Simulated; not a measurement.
# Cr2F6, a composed functional: a self-consistent calculation at fixed positions

Program: an electronic-structure code (development build), plane waves with its own PAW datasets. The cell is strained, with displaced atoms. It was generated, and needn't be a real material.

## Input

Lengths are in Å, energies in eV and positions fractional. Keys for the starting density, mixing and convergence are left out.

```yaml
crystal:
  lattice:
    - [4.864146, -0.032572, -0.006257]
    - [-2.447156, 1.445219, 4.509594]
    - [2.460281, -4.267186, -0.014545]
  atoms:
    - { symbol: Cr, position: [0.009655, 0.001108, 0.998039] }
    - { symbol: Cr, position: [0.49188, 0.4976, 0.508354] }
    - { symbol: F, position: [0.877659, 0.752946, 0.257155] }
    - { symbol: F, position: [0.250544, 0.763808, 0.618373] }
    - { symbol: F, position: [0.614146, 0.754155, 0.876928] }
    - { symbol: F, position: [0.100523, 0.254608, 0.760178] }
    - { symbol: F, position: [0.744074, 0.248701, 0.395843] }
    - { symbol: F, position: [0.38999, 0.253661, 0.119982] }
kpoints:
  mp_grid: { grid: [5, 4, 5], shift: [0.0, 0.5, 0.0] }
magnetization:
  spin_polarized: false
scf:
  occupations: { method: fermi_dirac, width: 0.0844 }
  lower_state_search: "off"
hamiltonian:
  pseudopotentials: { kind: paw }
  xc: { exchange: r2scan, correlation: pbesol }
basis:
  ecutwfc: 500
```

## Result

- Free energy: -11642.8124 eV per cell, -1455.3515 eV per atom (its zero depends on the PAW datasets)
- Energy extrapolated to zero smearing: -11642.6533 eV per cell
- Valence electrons: 70
- k-points at the start of the run: 50
- Spin: not polarised

Electrons near each atom are the smooth valence density's integral over a sphere (radii in Å: Cr 1.40, F 0.96). The spheres may overlap, only waves up to 11 Å⁻¹ are summed, and the values aren't ionic charges.

| Atom | Electrons |
|---|---|
| Cr 1 | 14.07 |
| Cr 2 | 14.11 |
| F 3 | 6.77 |
| F 4 | 6.78 |
| F 5 | 6.77 |
| F 6 | 6.77 |
| F 7 | 6.77 |
| F 8 | 6.78 |

Long-wave Fourier components of the smooth valence density, as its integral over the cell times exp(-iG·r), in electrons:

| h k l | d, Å | Re | Im |
|---|---|---|---|
| 0 1 0 | 4.503 | 0.56 | -0.27 |
| 1 -1 1 | 4.056 | -0.51 | -0.51 |
| 0 0 1 | 4.048 | -0.39 | 1.19 |
| 1 0 0 | 4.009 | -0.23 | -0.40 |
| 0 1 -1 | 3.606 | 23.7 | -0.11 |
| 1 0 1 | 3.587 | 23.9 | -0.59 |
| 1 -1 0 | 3.564 | 23.5 | -0.07 |
| 1 -2 1 | 2.649 | 14.5 | -0.81 |
| 0 1 1 | 2.637 | 13.1 | -0.37 |
| 1 1 0 | 2.632 | 13.8 | -0.29 |
| 1 -1 2 | 2.463 | 0.68 | -0.85 |
| 1 0 -1 | 2.434 | 2.79 | -0.87 |
| 2 -1 1 | 2.432 | 2.41 | -0.93 |
| 0 2 -1 | 2.285 | 0.97 | -0.70 |

This state isn't known to be the ground state.
